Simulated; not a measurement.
# Ir2Li2Sn7, a composed functional: a self-consistent calculation at fixed positions

Program: an electronic-structure code (development build), plane waves with its own PAW datasets. The cell is a crystal's, with a point defect. It was generated, and needn't be a real material.

## Input

Lengths are in Å, energies in eV and positions fractional. Keys for the starting density, mixing and convergence are left out.

```yaml
crystal:
  lattice:
    - [-0.017796, 6.468871, -0.025783]
    - [6.480001, -0.017796, -0.004584]
    - [3.235048, 3.247729, -5.581962]
  atoms:
    - { symbol: Ir, position: [0.236081, 0.223316, 0.518148] }
    - { symbol: Ir, position: [0.770367, 0.753351, 0.493163] }
    - { symbol: Li, position: [0.01776, 0.000361, 0.992373] }
    - { symbol: Li, position: [0.494622, 0.499511, 0.988254] }
    - { symbol: Sn, position: [0.706952, 0.531651, 0.277868] }
    - { symbol: Sn, position: [0.023631, 0.189907, 0.279387] }
    - { symbol: Sn, position: [0.216229, 0.713265, 0.268898] }
    - { symbol: Sn, position: [0.795206, 0.279398, 0.747819] }
    - { symbol: Sn, position: [0.981785, 0.796112, 0.732494] }
    - { symbol: Sn, position: [0.485912, 0.996296, 0.72726] }
    - { symbol: Sn, position: [0.264119, 0.464252, 0.756621] }
kpoints:
  mp_grid: { grid: [3, 3, 3], shift: [0.5, 0.5, 0.5] }
magnetization:
  spin_polarized: false
scf:
  occupations: { method: methfessel_paxton, width: 0.1775 }
  lower_state_search: "off"
hamiltonian:
  pseudopotentials: { kind: paw }
  xc: { exchange: { rpbe: 0.19, pbe: 0.81 }, correlation: pbe }
basis:
  ecutwfc: 420
```

## Result

- Free energy: -66467.3837 eV per cell, -6042.4894 eV per atom (its zero depends on the PAW datasets)
- Energy extrapolated to zero smearing: -66467.3855 eV per cell
- Valence electrons: 138
- k-points at the start of the run: 14
- Spin: not polarised

Electrons near each atom are the smooth valence density's integral over a sphere (radii in Å: Ir 1.40, Li 1.40, Sn 1.40). The spheres may overlap, only waves up to 11 Å⁻¹ are summed, and the values aren't ionic charges.

| Atom | Electrons |
|---|---|
| Ir 1 | 16.08 |
| Ir 2 | 16.05 |
| Li 3 | 3.04 |
| Li 4 | 2.85 |
| Sn 5 | 12.30 |
| Sn 6 | 12.41 |
| Sn 7 | 12.26 |
| Sn 8 | 12.33 |
| Sn 9 | 12.42 |
| Sn 10 | 12.34 |
| Sn 11 | 12.31 |

Long-wave Fourier components of the smooth valence density, as its integral over the cell times exp(-iG·r), in electrons:

| h k l | d, Å | Re | Im |
|---|---|---|---|
| 1 0 1 | 5.613 | -4.19 | -9.72 |
| 0 1 1 | 5.604 | 4.10 | 9.89 |
| 0 1 0 | 5.597 | -5.53 | 0.34 |
| 1 0 0 | 5.574 | 16.1 | -2.35 |
| 0 0 1 | 5.567 | -32.0 | 13.2 |
| 1 -1 0 | 4.591 | 16.9 | -2.08 |
| 1 1 1 | 4.566 | -0.66 | -9.95 |
| 1 -1 1 | 3.550 | -18.8 | -7.00 |
| 1 1 2 | 3.542 | -23.1 | 5.92 |
| 1 -1 -1 | 3.534 | -17.5 | 13.6 |
| 1 1 0 | 3.519 | -7.97 | -2.57 |
| 0 2 1 | 3.240 | 0.83 | 11.4 |
| 2 0 1 | 3.234 | 3.29 | 7.52 |
| 1 0 2 | 3.230 | -9.83 | 4.41 |

This state isn't known to be the ground state.
